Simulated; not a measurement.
# MgCl2, PBE: a self-consistent calculation at fixed positions

Program: an electronic-structure code (development build), plane waves with its own PAW datasets. The cell is disordered. It was generated, and needn't be a real material.

## Input

Lengths are in Å, energies in eV and positions fractional. Keys for the starting density, mixing and convergence are left out.

```yaml
crystal:
  lattice:
    - [3.9555, -0.361798, 0.461921]
    - [0.491673, 3.881, -0.061437]
    - [-0.100516, -0.083842, 4.670697]
  atoms:
    - { symbol: Mg, position: [0.379539, 0.870435, 0.290636] }
    - { symbol: Cl, position: [0.903426, 0.361084, 0.11391] }
    - { symbol: Cl, position: [0.827917, 0.846362, 0.744932] }
kpoints:
  mp_grid: { grid: [5, 5, 4], shift: [0.0, 0.0, 0.5] }
magnetization:
  spin_polarized: false
scf:
  occupations: { method: fermi_dirac }
  lower_state_search: "off"
hamiltonian:
  pseudopotentials: { kind: paw }
  xc: pbe
basis:
  ecutwfc: 420
```

## Result

- Free energy: -4085.3463 eV per cell, -1361.7821 eV per atom (its zero depends on the PAW datasets)
- Energy extrapolated to zero smearing: -4085.3452 eV per cell
- Valence electrons: 24
- k-points at the start of the run: 50
- Spin: not polarised

Electrons near each atom are the smooth valence density's integral over a sphere (radii in Å: Mg 1.40, Cl 1.28). The spheres may overlap, only waves up to 11 Å⁻¹ are summed, and the values aren't ionic charges.

| Atom | Electrons |
|---|---|
| Mg 1 | 8.46 |
| Cl 2 | 6.21 |
| Cl 3 | 6.23 |

Long-wave Fourier components of the smooth valence density, as its integral over the cell times exp(-iG·r), in electrons:

| h k l | d, Å | Re | Im |
|---|---|---|---|
| 0 0 1 | 4.647 | 1.69 | -5.96 |
| 1 0 0 | 3.978 | 0.66 | 1.78 |
| 0 1 0 | 3.907 | 4.93 | 5.85 |
| 1 0 1 | 3.178 | -3.13 | 7.35 |
| 0 1 -1 | 3.051 | -3.20 | -2.41 |
| 0 1 1 | 2.934 | -2.57 | -4.57 |
| 1 0 -1 | 2.887 | 9.46 | -2.10 |
| 1 1 0 | 2.840 | -1.81 | -7.19 |
| 1 -1 0 | 2.738 | -6.63 | 1.58 |
| 1 1 1 | 2.468 | -10.2 | -1.27 |
| 1 -1 1 | 2.463 | 0.27 | 10.6 |
| 1 1 -1 | 2.381 | 9.53 | 0.76 |
| 0 0 2 | 2.324 | -7.45 | 0.74 |
| 1 -1 -1 | 2.267 | -0.39 | -8.95 |

This state isn't known to be the ground state.
